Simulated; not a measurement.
# Ir2O4, r2SCAN: a self-consistent calculation at fixed positions

Program: an electronic-structure code (development build), plane waves with its own PAW datasets. The cell is disordered. It was generated, and needn't be a real material.

## Input

Lengths are in Å, energies in eV and positions fractional. Keys for the starting density, mixing and convergence are left out.

```yaml
crystal:
  lattice:
    - [3.939727, 0.102714, -0.377898]
    - [0.386084, 4.648704, 0.226247]
    - [0.09358, 0.616549, 3.754302]
  atoms:
    - { symbol: Ir, position: [0.419933, 0.739284, 0.18024] }
    - { symbol: Ir, position: [0.875717, 0.213706, 0.996546] }
    - { symbol: O, position: [0.324426, 0.455609, 0.752573] }
    - { symbol: O, position: [0.52906, 0.236302, 0.465816] }
    - { symbol: O, position: [0.172349, 0.023844, 0.566476] }
    - { symbol: O, position: [0.721713, 0.859782, 0.669011] }
kpoints:
  mp_grid: { grid: [5, 4, 5], shift: [0.0, 0.0, 0.5] }
magnetization:
  spin_polarized: false
scf:
  occupations: { method: fermi_dirac }
  lower_state_search: "off"
hamiltonian:
  pseudopotentials: { kind: paw }
  xc: r2scan
basis:
  ecutwfc: 500
```

## Result

- Free energy: -26152.9116 eV per cell, -4358.8186 eV per atom (its zero depends on the PAW datasets)
- Energy extrapolated to zero smearing: -26152.8300 eV per cell
- Valence electrons: 58
- k-points at the start of the run: 51
- Spin: not polarised

Electrons near each atom are the smooth valence density's integral over a sphere (radii in Å: Ir 1.40, O 0.95). The spheres may overlap, only waves up to 11 Å⁻¹ are summed, and the values aren't ionic charges.

| Atom | Electrons |
|---|---|
| Ir 1 | 15.46 |
| Ir 2 | 15.47 |
| O 3 | 5.46 |
| O 4 | 5.43 |
| O 5 | 5.41 |
| O 6 | 5.42 |

Long-wave Fourier components of the smooth valence density, as the integral over the cell of the density times exp(-iG·r), in electrons:

| h k l | d, Å | Re | Im |
|---|---|---|---|
| 0 1 0 | 4.532 | 5.92 | -2.95 |
| 1 0 0 | 3.922 | -7.51 | -0.32 |
| 0 0 1 | 3.705 | 5.35 | -0.36 |
| 0 1 1 | 3.238 | 3.45 | -2.03 |
| 1 1 0 | 3.160 | 13.1 | -7.38 |
| 1 0 -1 | 2.823 | 7.94 | -1.47 |
| 1 -1 0 | 2.804 | -1.81 | 15.0 |
| 0 1 -1 | 2.602 | -9.01 | -2.28 |
| 1 0 1 | 2.580 | 3.04 | 10.7 |
| 1 1 1 | 2.506 | -0.35 | -13.9 |
| 1 -1 -1 | 2.488 | -9.44 | 6.04 |
| 1 1 -1 | 2.314 | 16.2 | -2.53 |
| 0 2 0 | 2.266 | -11.1 | -0.42 |
| 0 2 1 | 2.155 | -12.8 | 6.52 |

This state isn't known to be the ground state.
